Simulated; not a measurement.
# H2BaGa2, B3LYP: a self-consistent calculation at fixed positions

Program: an electronic-structure code (development build), plane waves with its own PAW datasets. The cell matches entry 4123998 of the Crystallography Open Database, at 0.991 times its volume per atom.

## Input

Lengths are in Å, energies in eV and positions fractional. Keys for the starting density, mixing and convergence are left out.

```yaml
crystal:
  lattice:
    - [2.25721, 3.909599, 0.0]
    - [-2.25721, 3.909599, 0.0]
    - [0.0, 0.0, 4.883759]
  atoms:
    - { symbol: H, position: [0.3333, 0.3334, 0.1232] }
    - { symbol: H, position: [0.6667, 0.6666, 0.8768] }
    - { symbol: Ba, position: [0.0, 0.0, 0.0] }
    - { symbol: Ga, position: [0.3333, 0.3334, 0.468] }
    - { symbol: Ga, position: [0.6667, 0.6666, 0.532] }
kpoints:
  mp_grid: { grid: [3, 3, 3], shift: [0, 0, 0] }
magnetization:
  spin_polarized: false
scf:
  occupations: { method: fermi_dirac }
hamiltonian:
  pseudopotentials: { kind: paw }
  xc: b3lyp
basis:
  ecutwfc: 420
```

## Result

The hybrid ran on the mesh above. Its free energy and density were then corrected to a 5×5×4 mesh, by adding the change that a BLYP run showed between the two meshes.

- Free energy: -13583.0136 eV per cell, -2716.6027 eV per atom (its zero depends on the PAW datasets)
- Valence electrons: 38
- k-points at the start of the run: 10
- Spin: not polarised

Electrons near each atom are the smooth valence density's integral over a sphere (radii in Å: H 0.66, Ba 1.40, Ga 1.40). The spheres may overlap, only waves up to 11 Å⁻¹ are summed, and the values aren't ionic charges.

| Atom | Electrons |
|---|---|
| H 1 | 0.70 |
| H 2 | 0.70 |
| Ba 3 | 7.36 |
| Ga 4 | 12.16 |
| Ga 5 | 12.16 |

Long-wave Fourier components of the smooth valence density, as its integral over the cell times exp(-iG·r), in electrons:

| h k l | d, Å | Re | Im |
|---|---|---|---|
| 0 0 1 | 4.884 | -14.3 | 0.00 |
| 0 1 0 | 3.910 | -6.16 | 0.00 |
| 1 0 0 | 3.910 | -6.15 | 0.00 |
| 1 1 0 | 3.910 | -6.15 | 0.00 |
| 0 1 1 | 3.052 | 7.91 | 0.00 |
| 0 1 -1 | 3.052 | 16.1 | 0.00 |
| 1 0 1 | 3.052 | 7.91 | 0.00 |
| 1 0 -1 | 3.052 | 16.1 | 0.00 |
| 1 1 1 | 3.052 | 16.1 | 0.00 |
| 1 1 -1 | 3.052 | 7.91 | 0.00 |
| 0 0 2 | 2.442 | 17.1 | 0.00 |
| 1 2 0 | 2.257 | 17.9 | 0.00 |
| 1 -1 0 | 2.257 | 17.9 | 0.00 |
| 2 1 0 | 2.257 | 17.9 | 0.00 |

This state isn't known to be the ground state.
